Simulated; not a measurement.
# Au4Yb4Sb4, r2SCAN: a self-consistent calculation at fixed positions

Program: an electronic-structure code (development build), plane waves with its own PAW datasets. The cell is a slab in vacuum. It was generated, and needn't be a real material.

## Input

Lengths are in Å, energies in eV and positions fractional. Keys for the starting density, mixing and convergence are left out.

```yaml
crystal:
  lattice:
    - [4.524944, 0.0, 0.0]
    - [-2.262438, -3.924121, 0.0]
    - [0.0, 0.0, 30.15796741]
  atoms:
    - { symbol: Au, position: [0.639732, 0.315498, 0.42514105] }
    - { symbol: Au, position: [0.615523, 0.319217, 0.67580895] }
    - { symbol: Au, position: [0.353635, 0.629243, 0.29698435] }
    - { symbol: Au, position: [0.275012, 0.685243, 0.54251583] }
    - { symbol: Yb, position: [0.97687, 0.978461, 0.48339677] }
    - { symbol: Yb, position: [0.999627, 0.02048, 0.71815077] }
    - { symbol: Yb, position: [0.008744, 0.043969, 0.3499114] }
    - { symbol: Yb, position: [0.049963, 0.008728, 0.59629465] }
    - { symbol: Sb, position: [0.628023, 0.341827, 0.28184923] }
    - { symbol: Sb, position: [0.673423, 0.358435, 0.53129421] }
    - { symbol: Sb, position: [0.286419, 0.647371, 0.40127021] }
    - { symbol: Sb, position: [0.274151, 0.629034, 0.65170758] }
kpoints:
  mp_grid: { grid: [5, 5, 1], shift: [0.0, 0.5, 0.0] }
magnetization:
  spin_polarized: false
scf:
  occupations: { method: fermi_dirac }
  lower_state_search: standard
hamiltonian:
  pseudopotentials: { kind: paw }
  xc: r2scan
efield:
  axis: 3
  dipole_correction: true
basis:
  ecutwfc: 500
```

## Result

- Free energy: -133879.1665 eV per cell, -11156.5972 eV per atom (its zero depends on the PAW datasets)
- Energy extrapolated to zero smearing: -133878.9515 eV per cell
- Valence electrons: 232
- k-points at the start of the run: 13
- Spin: not polarised

Electrons near each atom are the smooth valence density's integral over a sphere (radii in Å: Au 1.40, Yb 1.40, Sb 1.40). The spheres may overlap, only waves up to 11 Å⁻¹ are summed, and the values aren't ionic charges.

| Atom | Electrons |
|---|---|
| Au 1 | 18.00 |
| Au 2 | 18.09 |
| Au 3 | 18.19 |
| Au 4 | 18.22 |
| Yb 5 | 22.13 |
| Yb 6 | 22.06 |
| Yb 7 | 22.10 |
| Yb 8 | 22.18 |
| Sb 9 | 13.40 |
| Sb 10 | 13.54 |
| Sb 11 | 13.33 |
| Sb 12 | 13.35 |

Long-wave Fourier components of the smooth valence density, as the integral over the cell of the density times exp(-iG·r), in electrons:

| h k l | d, Å | Re | Im |
|---|---|---|---|
| 0 0 1 | 30.158 | -150 | 2.18 |
| 0 0 2 | 15.079 | 2.73 | -2.92 |
| 0 0 3 | 10.053 | 48.9 | 2.65 |
| 0 0 4 | 7.540 | 3.45 | -3.33 |
| 0 0 5 | 6.032 | -42.1 | 6.33 |
| 0 0 6 | 5.026 | 10.7 | -10.4 |
| 0 0 7 | 4.308 | 28.2 | 12.2 |
| 0 1 0 | 3.924 | 20.2 | -9.72 |
| 1 0 0 | 3.920 | 26.8 | -12.8 |
| 1 -1 0 | 3.920 | 28.8 | -6.52 |
| 0 1 1 | 3.891 | -12.2 | 21.5 |
| 0 1 -1 | 3.891 | -17.4 | -17.3 |
| 1 0 1 | 3.887 | -20.7 | 29.2 |
| 1 0 -1 | 3.887 | -21.5 | -10.6 |

This state isn't known to be the ground state.
